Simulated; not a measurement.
# Cr4V2C4, PBE: a self-consistent calculation at fixed positions

Program: an electronic-structure code (development build), plane waves with its own PAW datasets. The cell matches entry 1530865 of the Crystallography Open Database, at 1.049 times its volume per atom.

## Input

Lengths are in Å, energies in eV and positions fractional. Keys for the starting density, mixing and convergence are left out.

```yaml
crystal:
  lattice:
    - [2.900249, 0.0, 0.0]
    - [1.450124, -4.717223, 0.0]
    - [0.0, 0.0, -7.112418]
  atoms:
    - { symbol: Cr, position: [0.142, 0.716, 0.931] }
    - { symbol: Cr, position: [0.858, 0.284, 0.431] }
    - { symbol: Cr, position: [0.858, 0.284, 0.069] }
    - { symbol: Cr, position: [0.142, 0.716, 0.569] }
    - { symbol: V, position: [0.406, 0.188, 0.75] }
    - { symbol: V, position: [0.594, 0.812, 0.25] }
    - { symbol: C, position: [0.755, 0.49, 0.75] }
    - { symbol: C, position: [0.245, 0.51, 0.25] }
    - { symbol: C, position: [0.5, 0.0, 0.0] }
    - { symbol: C, position: [0.5, 0.0, 0.5] }
kpoints:
  mp_grid: { grid: [6, 4, 3], shift: [0.5, 0.5, 0.5] }
magnetization:
  spin_polarized: false
scf:
  occupations: { method: fermi_dirac }
  lower_state_search: "off"
hamiltonian:
  pseudopotentials: { kind: paw }
  xc: pbe
basis:
  ecutwfc: 420
```

## Result

- Free energy: -20341.4005 eV per cell, -2034.1401 eV per atom (its zero depends on the PAW datasets)
- Energy extrapolated to zero smearing: -20341.2714 eV per cell
- Valence electrons: 98
- k-points at the start of the run: 24
- Spin: not polarised

Electrons near each atom are the smooth valence density's integral over a sphere (radii in Å: Cr 1.40, V 1.40, C 1.06). The spheres may overlap, only waves up to 11 Å⁻¹ are summed, and the values aren't ionic charges.

| Atom | Electrons |
|---|---|
| Cr 1 | 13.98 |
| Cr 2 | 13.98 |
| Cr 3 | 13.98 |
| Cr 4 | 13.98 |
| V 5 | 13.10 |
| V 6 | 13.10 |
| C 7 | 3.85 |
| C 8 | 3.85 |
| C 9 | 4.13 |
| C 10 | 4.13 |

Long-wave Fourier components of the smooth valence density, as its integral over the cell times exp(-iG·r), in electrons:

| h k l | d, Å | Re | Im |
|---|---|---|---|
| 0 1 0 | 4.717 | -1.76 | 0.00 |
| 0 1 1 | 3.931 | 0.70 | 0.00 |
| 0 1 -1 | 3.931 | -0.70 | 0.00 |
| 0 0 2 | 3.556 | 8.20 | 0.00 |
| 0 1 2 | 2.840 | -2.20 | 0.00 |
| 0 1 -2 | 2.840 | -2.20 | 0.00 |
| 1 0 0 | 2.772 | 5.03 | 0.00 |
| 1 1 0 | 2.772 | 5.03 | 0.00 |
| 1 0 1 | 2.583 | 15.4 | 0.00 |
| 1 0 -1 | 2.583 | -15.4 | 0.00 |
| 1 1 1 | 2.583 | -15.4 | 0.00 |
| 1 1 -1 | 2.583 | 15.4 | 0.00 |
| 0 2 0 | 2.359 | -31.2 | 0.00 |
| 0 2 1 | 2.239 | 13.6 | 0.00 |

This state isn't known to be the ground state.
